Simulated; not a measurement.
# CH3, PBE0: a self-consistent calculation at fixed positions

Program: an electronic-structure code (development build), plane waves with its own PAW datasets. The system is an isolated atom, molecule or cluster in a periodic box.

## Input

Lengths are in Å, energies in eV and positions fractional. Keys for the starting density, mixing and convergence are left out.

```yaml
crystal:
  lattice:
    - [10.860946, 0.0, 0.0]
    - [0.0, 10.460554, 0.0]
    - [0.0, 0.0, 10.220605]
  atoms:
    - { symbol: C, position: [0.513687955, 0.485383705, 0.538366319], spin: 1.0 }
    - { symbol: H, position: [0.423594034, 0.518815325, 0.536689345] }
    - { symbol: H, position: [0.576405966, 0.564139751, 0.549020917] }
    - { symbol: H, position: [0.539055238, 0.435860249, 0.450979083] }
kpoints:
  mp_grid: { grid: [1, 1, 1], shift: [0, 0, 0] }
magnetization:
  spin_polarized: true
scf:
  occupations: { method: fermi_dirac }
hamiltonian:
  pseudopotentials: { kind: paw }
  xc: pbe0
basis:
  ecutwfc: 420
```

## Result

- Free energy: -297.2622 eV per cell, -74.3155 eV per atom (its zero depends on the PAW datasets)
- Valence electrons: 7
- k-points at the start of the run: 1
- Spin: collinear
- Total spin moment of the cell: about 1.0 μB

Electrons near each atom are the smooth valence density's integral over a sphere (radii in Å: C 1.06, H 0.66). The spheres may overlap, only waves up to 11 Å⁻¹ are summed, and the values aren't ionic charges. The spin moments are the program's own, from other spheres that don't overlap.

| Atom | Electrons | Spin moment, μB |
|---|---|---|
| C 1 | 4.28 | 0.16 |
| H 2 | 0.94 | 0.00 |
| H 3 | 0.89 | 0.00 |
| H 4 | 0.90 | 0.00 |

Long-wave Fourier components of the smooth valence density, as its integral over the cell times exp(-iG·r), in electrons:

| h k l | d, Å | Re | Im |
|---|---|---|---|
| 1 0 0 | 10.861 | -6.49 | 0.57 |
| 0 1 0 | 10.461 | -6.53 | -0.28 |
| 0 0 1 | 10.221 | -6.46 | 1.18 |
| 1 1 0 | 7.534 | 6.06 | -0.20 |
| 1 -1 0 | 7.534 | 6.06 | -0.79 |
| 1 0 1 | 7.443 | 5.94 | -1.59 |
| 1 0 -1 | 7.443 | 6.04 | 0.56 |
| 0 1 1 | 7.310 | 5.91 | -0.86 |
| 0 1 -1 | 7.310 | 6.16 | 1.37 |
| 1 1 1 | 6.065 | -5.44 | 1.16 |
| 1 1 -1 | 6.065 | -5.76 | -0.79 |
| 1 -1 1 | 6.065 | -5.67 | 1.79 |
| 1 -1 -1 | 6.065 | -5.53 | -0.35 |
| 2 0 0 | 5.431 | 5.15 | -0.98 |

This state isn't known to be the ground state.
